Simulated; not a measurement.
# Au4Nd2In2, a composed functional: a self-consistent calculation at fixed positions

Program: an electronic-structure code (development build), plane waves with its own PAW datasets. The cell is a crystal's, with a point defect. It was generated, and needn't be a real material.

## Input

Lengths are in Å, energies in eV and positions fractional. Keys for the starting density, mixing and convergence are left out.

```yaml
crystal:
  lattice:
    - [-3.796892, 7.357136, 3.751309]
    - [3.388444, -0.059027, 3.460916]
    - [3.413903, 3.529317, -0.084486]
  atoms:
    - { symbol: Au, position: [0.125949, 0.380125, 0.342786] }
    - { symbol: Au, position: [0.601068, 0.878241, 0.27079] }
    - { symbol: Au, position: [0.40907, 0.177281, 0.736655] }
    - { symbol: Au, position: [0.864603, 0.604004, 0.717826] }
    - { symbol: Nd, position: [0.990057, 0.021945, 0.986653] }
    - { symbol: In, position: [0.484912, 0.499815, 0.953764] }
    - { symbol: In, position: [0.245763, 0.644466, 0.578308] }
    - { symbol: Nd, position: [0.755095, 0.199351, 0.497356] }
kpoints:
  mp_grid: { grid: [2, 4, 5], shift: [0.5, 0.0, 0.0] }
magnetization:
  spin_polarized: false
scf:
  occupations: { method: cold, width: 0.0377 }
  lower_state_search: "off"
hamiltonian:
  pseudopotentials: { kind: paw }
  xc: { exchange: { pbe: 0.43, rpbe: 0.57 }, correlation: lda }
basis:
  ecutwfc: 420
```

## Result

- Free energy: -79126.7352 eV per cell, -9890.8419 eV per atom (its zero depends on the PAW datasets)
- Energy extrapolated to zero smearing: -79126.7337 eV per cell
- Valence electrons: 130
- k-points at the start of the run: 20
- Spin: not polarised

Electrons near each atom are the smooth valence density's integral over a sphere (radii in Å: Au 1.40, Nd 1.40, In 1.40). The spheres may overlap, only waves up to 11 Å⁻¹ are summed, and the values aren't ionic charges.

| Atom | Electrons |
|---|---|
| Au 1 | 18.04 |
| Au 2 | 17.92 |
| Au 3 | 18.00 |
| Au 4 | 18.03 |
| Nd 5 | 11.70 |
| In 6 | 11.58 |
| In 7 | 11.61 |
| Nd 8 | 11.69 |

Long-wave Fourier components of the smooth valence density, as the integral over the cell of the density times exp(-iG·r), in electrons:

| h k l | d, Å | Re | Im |
|---|---|---|---|
| 1 0 0 | 8.596 | -3.78 | 1.86 |
| 2 0 0 | 4.298 | 8.24 | 2.22 |
| 1 0 1 | 4.291 | -3.74 | 0.51 |
| 0 1 0 | 4.229 | -8.84 | -6.62 |
| 0 1 1 | 4.117 | 10.9 | -7.05 |
| 0 0 1 | 4.111 | -13.4 | 9.98 |
| 1 -1 0 | 4.069 | 0.01 | 11.3 |
| 1 1 1 | 3.978 | 7.47 | -0.96 |
| 2 0 1 | 3.615 | -18.5 | 7.13 |
| 1 1 0 | 3.570 | -20.6 | 11.1 |
| 1 -1 -1 | 3.495 | -17.7 | -13.2 |
| 1 0 -1 | 3.314 | -7.02 | 3.64 |
| 2 -1 0 | 3.298 | 4.93 | -1.00 |
| 2 1 1 | 3.254 | 15.7 | -1.84 |

This state isn't known to be the ground state. Spin polarisation was switched off, and a magnetic state may lie much lower.
